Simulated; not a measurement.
# TlSc3BMg2Br2, a composed functional: a self-consistent calculation at fixed positions

Program: an electronic-structure code (development build), plane waves with its own PAW datasets. The cell is a stack of two films. It was generated, and needn't be a real material.

## Input

Lengths are in Å, energies in eV and positions fractional. Keys for the starting density, mixing and convergence are left out.

```yaml
crystal:
  lattice:
    - [4.874001, 0.016611, -0.001053]
    - [0.014006, 4.103059, -0.008381]
    - [-0.002266, -0.021391, 10.414706]
  atoms:
    - { symbol: Tl, position: [0.206004, 0.183668, 0.123999] }
    - { symbol: Sc, position: [0.16736, 0.706778, 0.33546] }
    - { symbol: Sc, position: [0.6675, 0.17925, 0.332492] }
    - { symbol: Sc, position: [0.755271, 0.718059, 0.116866] }
    - { symbol: B, position: [0.705545, 0.688317, 0.334801] }
    - { symbol: Mg, position: [0.458471, 0.70271, 0.587965] }
    - { symbol: Mg, position: [0.003801, 0.696299, 0.817905] }
    - { symbol: Br, position: [0.97392, 0.179137, 0.602296] }
    - { symbol: Br, position: [0.472162, 0.206127, 0.823736] }
kpoints:
  mp_grid: { grid: [4, 5, 2], shift: [0.5, 0.5, 0.0] }
magnetization:
  spin_polarized: false
scf:
  occupations: { method: fermi_dirac }
  lower_state_search: "off"
hamiltonian:
  pseudopotentials: { kind: paw }
  xc:
    exchange: { pbe: { weight: 1.0, kappa: 1.018, mu: 0.1933 } }
    correlation: pbesol
basis:
  ecutwfc: 420
```

## Result

- Free energy: -27380.0733 eV per cell, -3042.2304 eV per atom (its zero depends on the PAW datasets)
- Energy extrapolated to zero smearing: -27379.9509 eV per cell
- Valence electrons: 83
- k-points at the start of the run: 20
- Spin: not polarised

Electrons near each atom are the smooth valence density's integral over a sphere (radii in Å: Tl 1.40, Sc 1.40, B 1.15, Mg 1.40, Br 1.40). The spheres may overlap, only waves up to 11 Å⁻¹ are summed, and the values aren't ionic charges.

| Atom | Electrons |
|---|---|
| Tl 1 | 11.42 |
| Sc 2 | 9.65 |
| Sc 3 | 9.99 |
| Sc 4 | 9.54 |
| B 5 | 3.05 |
| Mg 6 | 8.74 |
| Mg 7 | 8.70 |
| Br 8 | 6.06 |
| Br 9 | 6.05 |

Long-wave Fourier components of the smooth valence density, as its integral over the cell times exp(-iG·r), in electrons:

| h k l | d, Å | Re | Im |
|---|---|---|---|
| 0 0 1 | 10.415 | -1.93 | -12.6 |
| 0 0 2 | 5.207 | -12.5 | -3.52 |
| 1 0 0 | 4.874 | 2.68 | -1.16 |
| 1 0 -1 | 4.415 | 4.11 | -1.26 |
| 1 0 1 | 4.414 | 9.39 | -0.29 |
| 0 1 0 | 4.103 | 0.70 | 8.84 |
| 0 1 -1 | 3.823 | 4.59 | -0.31 |
| 0 1 1 | 3.812 | -2.20 | -7.00 |
| 1 0 -2 | 3.559 | -1.72 | -3.62 |
| 1 0 2 | 3.558 | -7.30 | 1.99 |
| 0 0 3 | 3.471 | -2.54 | -3.39 |
| 0 1 -2 | 3.229 | 1.55 | 1.45 |
| 0 1 2 | 3.216 | -1.45 | -2.42 |
| 1 1 0 | 3.149 | -2.95 | 4.39 |

This state isn't known to be the ground state.
